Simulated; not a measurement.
# Sr4Si4N8, r2SCAN: a self-consistent calculation at fixed positions

Program: an electronic-structure code (development build), plane waves with its own PAW datasets. The cell is strained, with displaced atoms. It was generated, and needn't be a real material.

## Input

Lengths are in Å, energies in eV and positions fractional. Keys for the starting density, mixing and convergence are left out.

```yaml
crystal:
  lattice:
    - [5.787659, -0.048125, -0.076891]
    - [-0.058657, 6.833689, 0.149938]
    - [-2.18769, 0.121441, 5.319483]
  atoms:
    - { symbol: Sr, position: [0.352798, 0.5853, 0.176567] }
    - { symbol: Sr, position: [0.648412, 0.066307, 0.339465] }
    - { symbol: Sr, position: [0.652624, 0.428543, 0.829636] }
    - { symbol: Sr, position: [0.338808, 0.916362, 0.680794] }
    - { symbol: Si, position: [0.113677, 0.147153, 0.080651] }
    - { symbol: Si, position: [0.895461, 0.628849, 0.431616] }
    - { symbol: Si, position: [0.920299, 0.843313, 0.926969] }
    - { symbol: Si, position: [0.095224, 0.35129, 0.555091] }
    - { symbol: "N", position: [0.214503, 0.582553, 0.596398] }
    - { symbol: "N", position: [0.811175, 0.084432, 0.919945] }
    - { symbol: "N", position: [0.77345, 0.421495, 0.400666] }
    - { symbol: "N", position: [0.189578, 0.901623, 0.077092] }
    - { symbol: "N", position: [0.216768, 0.218904, 0.391798] }
    - { symbol: "N", position: [0.795045, 0.721993, 0.114494] }
    - { symbol: "N", position: [0.791867, 0.785584, 0.614572] }
    - { symbol: "N", position: [0.226295, 0.275993, 0.867588] }
kpoints:
  mp_grid: { grid: [4, 3, 4], shift: [0.5, 0.5, 0.5] }
magnetization:
  spin_polarized: false
scf:
  occupations: { method: fermi_dirac }
  lower_state_search: "off"
hamiltonian:
  pseudopotentials: { kind: paw }
  xc: r2scan
basis:
  ecutwfc: 500
```

## Result

- Free energy: -19873.1419 eV per cell, -1242.0714 eV per atom (its zero depends on the PAW datasets)
- Energy extrapolated to zero smearing: -19873.1419 eV per cell
- Valence electrons: 96
- k-points at the start of the run: 24
- Spin: not polarised

Electrons near each atom are the smooth valence density's integral over a sphere (radii in Å: Sr 1.40, Si 1.40, N 1.02). The spheres may overlap, only waves up to 11 Å⁻¹ are summed, and the values aren't ionic charges.

| Atom | Electrons |
|---|---|
| Sr 1 | 8.20 |
| Sr 2 | 8.16 |
| Sr 3 | 8.15 |
| Sr 4 | 8.15 |
| Si 5 | 5.87 |
| Si 6 | 6.39 |
| Si 7 | 6.80 |
| Si 8 | 6.22 |
| N 9 | 5.27 |
| N 10 | 5.23 |
| N 11 | 5.35 |
| N 12 | 5.46 |
| N 13 | 5.22 |
| N 14 | 5.18 |
| N 15 | 5.18 |
| N 16 | 5.14 |

Long-wave Fourier components of the smooth valence density, as the integral over the cell of the density times exp(-iG·r), in electrons:

| h k l | d, Å | Re | Im |
|---|---|---|---|
| 0 1 0 | 6.829 | -0.19 | 1.73 |
| 1 0 0 | 5.323 | 0.32 | -0.57 |
| 0 0 1 | 5.287 | -0.18 | 0.61 |
| 1 0 -1 | 4.812 | -0.32 | -0.60 |
| 0 1 1 | 4.266 | 4.30 | 1.45 |
| 1 1 0 | 4.199 | -0.23 | 0.09 |
| 1 -1 0 | 4.198 | 3.20 | -1.20 |
| 0 1 -1 | 4.099 | 3.55 | 0.69 |
| 1 -1 -1 | 4.004 | 5.94 | -1.72 |
| 1 1 -1 | 3.866 | 7.87 | -0.64 |
| 0 2 0 | 3.414 | 3.68 | 0.34 |
| 1 0 1 | 3.179 | 2.42 | 0.26 |
| 0 2 1 | 2.924 | -12.2 | -0.09 |
| 1 1 1 | 2.910 | 12.3 | -0.24 |

This state isn't known to be the ground state.
